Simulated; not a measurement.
# Na4Bi4, PBE: a self-consistent calculation at fixed positions

Program: an electronic-structure code (development build), plane waves with its own PAW datasets. The cell is a known structure type with other elements put in, at an estimated volume. It was generated, and needn't be a real material.

## Input

Lengths are in Å, energies in eV and positions fractional. Keys for the starting density, mixing and convergence are left out.

```yaml
crystal:
  lattice:
    - [3.729057, 5.596178, 0.0]
    - [3.729057, -5.596178, 0.0]
    - [0.0, 0.0, -5.404279]
  atoms:
    - { symbol: Na, position: [0.368, 0.632, 0.75] }
    - { symbol: Na, position: [0.632, 0.368, 0.25] }
    - { symbol: Bi, position: [0.3, 0.124, 0.75] }
    - { symbol: Bi, position: [0.7, 0.876, 0.25] }
    - { symbol: Bi, position: [0.124, 0.3, 0.25] }
    - { symbol: Bi, position: [0.876, 0.7, 0.75] }
    - { symbol: Na, position: [0.814, 0.186, 0.75] }
    - { symbol: Na, position: [0.186, 0.814, 0.25] }
kpoints:
  mp_grid: { grid: [3, 3, 4], shift: [0.0, 0.0, 0.0] }
magnetization:
  spin_polarized: false
scf:
  occupations: { method: fermi_dirac }
  lower_state_search: "off"
hamiltonian:
  pseudopotentials: { kind: paw }
  xc: pbe
basis:
  ecutwfc: 420
```

## Result

- Free energy: -55533.8078 eV per cell, -6941.7260 eV per atom (its zero depends on the PAW datasets)
- Energy extrapolated to zero smearing: -55533.7609 eV per cell
- Valence electrons: 96
- k-points at the start of the run: 12
- Spin: not polarised

Electrons near each atom are the smooth valence density's integral over a sphere (radii in Å: Na 1.40, Bi 1.40). The spheres may overlap, only waves up to 11 Å⁻¹ are summed, and the values aren't ionic charges.

| Atom | Electrons |
|---|---|
| Na 1 | 8.27 |
| Na 2 | 8.27 |
| Bi 3 | 12.84 |
| Bi 4 | 12.84 |
| Bi 5 | 12.84 |
| Bi 6 | 12.84 |
| Na 7 | 8.30 |
| Na 8 | 8.30 |

Long-wave Fourier components of the smooth valence density, as its integral over the cell times exp(-iG·r), in electrons:

| h k l | d, Å | Re | Im |
|---|---|---|---|
| 0 1 0 | 6.206 | 5.58 | 0.00 |
| 1 0 0 | 6.206 | 5.58 | 0.00 |
| 1 -1 0 | 5.596 | 9.40 | 0.00 |
| 0 1 1 | 4.076 | -2.42 | 0.00 |
| 0 1 -1 | 4.076 | 2.42 | 0.00 |
| 1 0 1 | 4.076 | 2.42 | 0.00 |
| 1 0 -1 | 4.076 | -2.42 | 0.00 |
| 1 -1 1 | 3.888 | 10.7 | 0.00 |
| 1 -1 -1 | 3.888 | -10.7 | 0.00 |
| 1 1 0 | 3.729 | -5.70 | 0.00 |
| 1 -2 0 | 3.337 | -2.70 | 0.00 |
| 2 -1 0 | 3.337 | -2.70 | 0.00 |
| 0 2 0 | 3.103 | -23.5 | 0.00 |
| 2 0 0 | 3.103 | -23.5 | 0.00 |

This state isn't known to be the ground state.
